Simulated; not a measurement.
# Ca2Ti2N4, r2SCAN: a self-consistent calculation at fixed positions

Program: an electronic-structure code (development build), plane waves with its own PAW datasets. The cell is strained, with displaced atoms. It was generated, and needn't be a real material.

## Input

Lengths are in Å, energies in eV and positions fractional. Keys for the starting density, mixing and convergence are left out.

```yaml
crystal:
  lattice:
    - [3.921832, 0.012818, -0.001988]
    - [0.011767, 3.616223, -0.001086]
    - [-0.003809, -0.002267, 7.55872]
  atoms:
    - { symbol: Ca, position: [0.100908, 0.997194, 0.844602] }
    - { symbol: Ca, position: [0.596782, 0.475223, 0.155597] }
    - { symbol: Ti, position: [0.0876, 0.012007, 0.400759] }
    - { symbol: Ti, position: [0.578457, 0.474004, 0.597087] }
    - { symbol: "N", position: [0.589186, 0.98882, 0.47984] }
    - { symbol: "N", position: [0.070486, 0.469455, 0.528397] }
    - { symbol: "N", position: [0.1257, 0.012519, 0.168918] }
    - { symbol: "N", position: [0.619322, 0.514649, 0.841545] }
kpoints:
  mp_grid: { grid: [5, 5, 3], shift: [0.0, 0.0, 0.0] }
magnetization:
  spin_polarized: false
scf:
  occupations: { method: cold, width: 0.0799 }
  lower_state_search: "off"
hamiltonian:
  pseudopotentials: { kind: paw }
  xc: r2scan
basis:
  ecutwfc: 500
```

## Result

- Free energy: -10204.0393 eV per cell, -1275.5049 eV per atom (its zero depends on the PAW datasets)
- Energy extrapolated to zero smearing: -10204.0393 eV per cell
- Valence electrons: 64
- k-points at the start of the run: 38
- Spin: not polarised

Electrons near each atom are the smooth valence density's integral over a sphere (radii in Å: Ca 1.40, Ti 1.40, N 1.02). The spheres may overlap, only waves up to 11 Å⁻¹ are summed, and the values aren't ionic charges.

| Atom | Electrons |
|---|---|
| Ca 1 | 8.47 |
| Ca 2 | 8.50 |
| Ti 3 | 12.15 |
| Ti 4 | 11.96 |
| N 5 | 5.05 |
| N 6 | 5.06 |
| N 7 | 4.96 |
| N 8 | 4.87 |

Long-wave Fourier components of the smooth valence density, as its integral over the cell times exp(-iG·r), in electrons:

| h k l | d, Å | Re | Im |
|---|---|---|---|
| 0 0 1 | 7.559 | -12.3 | -0.03 |
| 1 0 0 | 3.922 | -0.23 | -0.27 |
| 0 0 2 | 3.779 | 4.53 | -0.04 |
| 0 1 0 | 3.616 | 0.25 | -3.30 |
| 1 0 -1 | 3.482 | 2.55 | 3.34 |
| 1 0 1 | 3.480 | -3.01 | -3.51 |
| 0 1 -1 | 3.263 | 0.60 | 8.14 |
| 0 1 1 | 3.261 | -1.17 | -5.07 |
| 1 0 -2 | 2.723 | -7.31 | -12.2 |
| 1 0 2 | 2.720 | 6.66 | 13.6 |
| 1 1 0 | 2.667 | 18.5 | -13.7 |
| 1 -1 0 | 2.650 | 18.4 | -13.8 |
| 0 1 -2 | 2.614 | 1.67 | -18.3 |
| 0 1 2 | 2.612 | -2.42 | 17.1 |

This state isn't known to be the ground state.
